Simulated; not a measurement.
# SbHoNi, PBE: a self-consistent calculation at fixed positions

Program: an electronic-structure code (development build), plane waves with its own PAW datasets. The cell is a known structure type with other elements put in, at an estimated volume. It was generated, and needn't be a real material.

## Input

Lengths are in Å, energies in eV and positions fractional. Keys for the starting density, mixing and convergence are left out.

```yaml
crystal:
  lattice:
    - [0.0, 3.17269483, 3.17269483]
    - [3.17269483, 0.0, 3.17269483]
    - [3.17269483, 3.17269483, 0.0]
  atoms:
    - { symbol: Sb, position: [0.5, 0.5, 0.5] }
    - { symbol: Ho, position: [0.0, 0.0, 0.0] }
    - { symbol: Ni, position: [0.25, 0.25, 0.25] }
kpoints:
  mp_grid: { grid: [5, 5, 5], shift: [0.0, 0.0, 0.0] }
magnetization:
  spin_polarized: true
scf:
  occupations: { method: fermi_dirac }
hamiltonian:
  pseudopotentials: { kind: paw }
  xc: pbe
basis:
  ecutwfc: 420
```

## Result

- Free energy: -23645.9353 eV per cell, -7881.9784 eV per atom (its zero depends on the PAW datasets)
- Energy extrapolated to zero smearing: -23645.8904 eV per cell
- Valence electrons: 54
- k-points at the start of the run: 63 (the crystal's symmetry wasn't imposed)
- Spin: collinear
- Total spin moment of the cell: about 3.8 μB

Electrons near each atom are the smooth valence density's integral over a sphere (radii in Å: Sb 1.40, Ho 1.40, Ni 1.38). The spheres may overlap, only waves up to 11 Å⁻¹ are summed, and the values aren't ionic charges. The spin moments are the program's own, from other spheres that don't overlap.

| Atom | Electrons | Spin moment, μB |
|---|---|---|
| Sb 1 | 13.26 | 0.00 |
| Ho 2 | 18.98 | 3.71 |
| Ni 3 | 17.78 | 0.07 |

Long-wave Fourier components of the smooth valence density, as its integral over the cell times exp(-iG·r), in electrons:

| h k l | d, Å | Re | Im |
|---|---|---|---|
| 0 0 1 | 3.663 | 4.91 | -14.9 |
| 0 1 0 | 3.663 | 4.91 | -14.9 |
| 1 0 0 | 3.663 | 4.91 | -14.9 |
| 1 1 1 | 3.663 | 4.91 | 14.9 |
| 0 1 1 | 3.173 | 9.28 | 0.00 |
| 1 0 1 | 3.173 | 9.28 | 0.00 |
| 1 1 0 | 3.173 | 9.28 | 0.00 |
| 0 1 -1 | 2.243 | 28.7 | 0.00 |
| 1 0 -1 | 2.243 | 28.7 | 0.00 |
| 1 1 2 | 2.243 | 28.7 | 0.00 |
| 1 2 1 | 2.243 | 28.7 | 0.00 |
| 1 -1 0 | 2.243 | 28.7 | 0.00 |
| 2 1 1 | 2.243 | 28.7 | 0.00 |
| 1 1 -1 | 1.913 | 3.32 | -10.0 |

This state isn't known to be the ground state. An open f shell has many self-consistent states, and a run often ends in a higher one.
